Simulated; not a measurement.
# NiAg2O2, PBE0: a self-consistent calculation at fixed positions

Program: an electronic-structure code (development build), plane waves with its own PAW datasets. The cell is strained, with displaced atoms. It was generated, and needn't be a real material.

## Input

Lengths are in Å, energies in eV and positions fractional. Keys for the starting density, mixing and convergence are left out.

```yaml
crystal:
  lattice:
    - [2.830826, -0.017045, -0.005004]
    - [-1.430174, 2.48153, 0.006931]
    - [-1.434064, 0.846891, 7.733622]
  atoms:
    - { symbol: Ni, position: [0.05368, 0.031451, 0.001853], spin: 2.0 }
    - { symbol: Ag, position: [0.1989, 0.76907, 0.637557] }
    - { symbol: Ag, position: [0.831021, 0.20085, 0.388608] }
    - { symbol: O, position: [0.363209, 0.634762, 0.115682] }
    - { symbol: O, position: [0.59809, 0.414868, 0.888609] }
kpoints:
  mp_grid: { grid: [7, 7, 3], shift: [0, 0, 0] }
magnetization:
  spin_polarized: true
scf:
  occupations: { method: fermi_dirac }
hamiltonian:
  pseudopotentials: { kind: paw }
  xc: pbe0
basis:
  ecutwfc: 420
```

## Result

- Free energy: -22154.6470 eV per cell, -4430.9294 eV per atom (its zero depends on the PAW datasets)
- Energy extrapolated to zero smearing: -22154.6434 eV per cell
- Valence electrons: 68
- k-points at the start of the run: 74
- Spin: collinear
- Total spin moment of the cell: about 0.7 μB

Electrons near each atom are the smooth valence density's integral over a sphere (radii in Å: Ni 1.38, Ag 1.40, O 0.95). The spheres may overlap, only waves up to 11 Å⁻¹ are summed, and the values aren't ionic charges. The spin moments are the program's own, from other spheres that don't overlap.

| Atom | Electrons | Spin moment, μB |
|---|---|---|
| Ni 1 | 19.55 | 0.74 |
| Ag 2 | 18.33 | -0.02 |
| Ag 3 | 18.29 | -0.02 |
| O 4 | 5.78 | 0.01 |
| O 5 | 5.85 | -0.01 |

Long-wave Fourier components of the smooth valence density, as the integral over the cell of the density times exp(-iG·r), in electrons:

| h k l | d, Å | Re | Im |
|---|---|---|---|
| 0 0 1 | 7.730 | 0.69 | 1.74 |
| 0 0 2 | 3.865 | 16.6 | -0.45 |
| 0 0 3 | 2.576 | 23.1 | -4.04 |
| 0 1 0 | 2.458 | 10.5 | -1.03 |
| 1 -1 -1 | 2.457 | 11.4 | -3.08 |
| 1 0 0 | 2.430 | 14.2 | -5.45 |
| 0 1 1 | 2.420 | -7.15 | -2.50 |
| 1 -1 0 | 2.413 | -3.82 | 1.83 |
| 1 0 -1 | 2.392 | -8.96 | -3.66 |
| 1 -1 -2 | 2.276 | 16.4 | -3.67 |
| 0 1 -1 | 2.272 | 14.6 | 0.72 |
| 1 0 1 | 2.251 | 10.6 | -5.89 |
| 0 1 2 | 2.185 | 32.8 | -4.38 |
| 1 -1 1 | 2.175 | 33.7 | -5.31 |

This state isn't known to be the ground state.
